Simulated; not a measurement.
# F5SFeMg, PBE +U: a self-consistent calculation at fixed positions

Program: an electronic-structure code (development build), plane waves with its own PAW datasets. The cell is a crystal's, with a point defect. It was generated, and needn't be a real material.

## Input

Lengths are in Å, energies in eV and positions fractional. Keys for the starting density, mixing and convergence are left out.

```yaml
crystal:
  lattice:
    - [5.194314, 0.072364, -0.032647]
    - [-2.534488, 4.505295, -0.132145]
    - [-2.605306, 1.325151, 4.640164]
  atoms:
    - { symbol: F, position: [0.420827, 0.991359, 0.254935] }
    - { symbol: F, position: [0.009574, 0.18759, 0.236325] }
    - { symbol: F, position: [0.808312, 0.583557, 0.240316] }
    - { symbol: F, position: [0.590652, 0.028293, 0.751816] }
    - { symbol: S, position: [0.985765, 0.807683, 0.757025] }
    - { symbol: F, position: [0.184623, 0.421316, 0.744792] }
    - { symbol: Fe, position: [0.500077, 0.494431, 0.500386] }
    - { symbol: Mg, position: [0.001168, 0.988219, 0.998607] }
kpoints:
  mp_grid: { grid: [4, 4, 4], shift: [0.5, 0.5, 0.0] }
magnetization:
  spin_polarized: true
scf:
  occupations: { method: fermi_dirac }
hamiltonian:
  pseudopotentials: { kind: paw }
  xc: pbe
  hubbard:
    projectors: all-electron-ortho-atomic
    sites: [{ species: Fe, l: d, u_eff: 3.04 }]
total_charge: 2
basis:
  ecutwfc: 420
```

## Result

- Free energy: -11347.1391 eV per cell, -1418.3924 eV per atom (its zero depends on the PAW datasets)
- Energy extrapolated to zero smearing: -11347.0262 eV per cell
- Valence electrons: 65
- k-points at the start of the run: 32
- Spin: collinear
- Total spin moment of the cell: about 2.0 μB

Electrons near each atom are the smooth valence density's integral over a sphere (radii in Å: F 0.96, S 1.32, Fe 1.40, Mg 1.40). The spheres may overlap, only waves up to 11 Å⁻¹ are summed, and the values aren't ionic charges. The spin moments are the program's own, from other spheres that don't overlap.

| Atom | Electrons | Spin moment, μB |
|---|---|---|
| F 1 | 6.45 | -0.35 |
| F 2 | 6.49 | -0.04 |
| F 3 | 6.45 | -0.31 |
| F 4 | 6.49 | -0.21 |
| S 5 | 4.79 | -0.53 |
| F 6 | 6.45 | -0.24 |
| Fe 7 | 14.17 | 4.16 |
| Mg 8 | 10.34 | -0.01 |

Eigenvalues of the Hubbard occupation matrices (spin up; spin down):

- Fe 7 3d: 0.98 0.99 0.99 0.99 0.99; 0.03 0.06 0.06 0.17 0.38

Long-wave Fourier components of the smooth valence density, as its integral over the cell times exp(-iG·r), in electrons:

| h k l | d, Å | Re | Im |
|---|---|---|---|
| 0 0 1 | 4.666 | -4.05 | -2.24 |
| 0 1 0 | 4.397 | 0.50 | -2.69 |
| 1 0 0 | 4.282 | -0.76 | 0.54 |
| 1 -1 -1 | 4.217 | 4.26 | 1.18 |
| 1 0 -1 | 3.897 | 16.6 | 2.71 |
| 1 -1 0 | 3.796 | 14.5 | 1.12 |
| 0 1 1 | 3.697 | 18.4 | -0.43 |
| 0 1 -1 | 2.861 | 18.4 | 2.13 |
| 1 -1 -2 | 2.722 | 21.4 | -2.81 |
| 1 0 1 | 2.721 | 21.5 | -2.31 |
| 1 1 0 | 2.643 | 3.32 | -1.49 |
| 2 -1 -1 | 2.596 | 5.88 | 0.49 |
| 1 -2 -1 | 2.582 | 6.30 | -3.29 |
| 1 0 -2 | 2.432 | -5.29 | 0.76 |

This state isn't known to be the ground state.
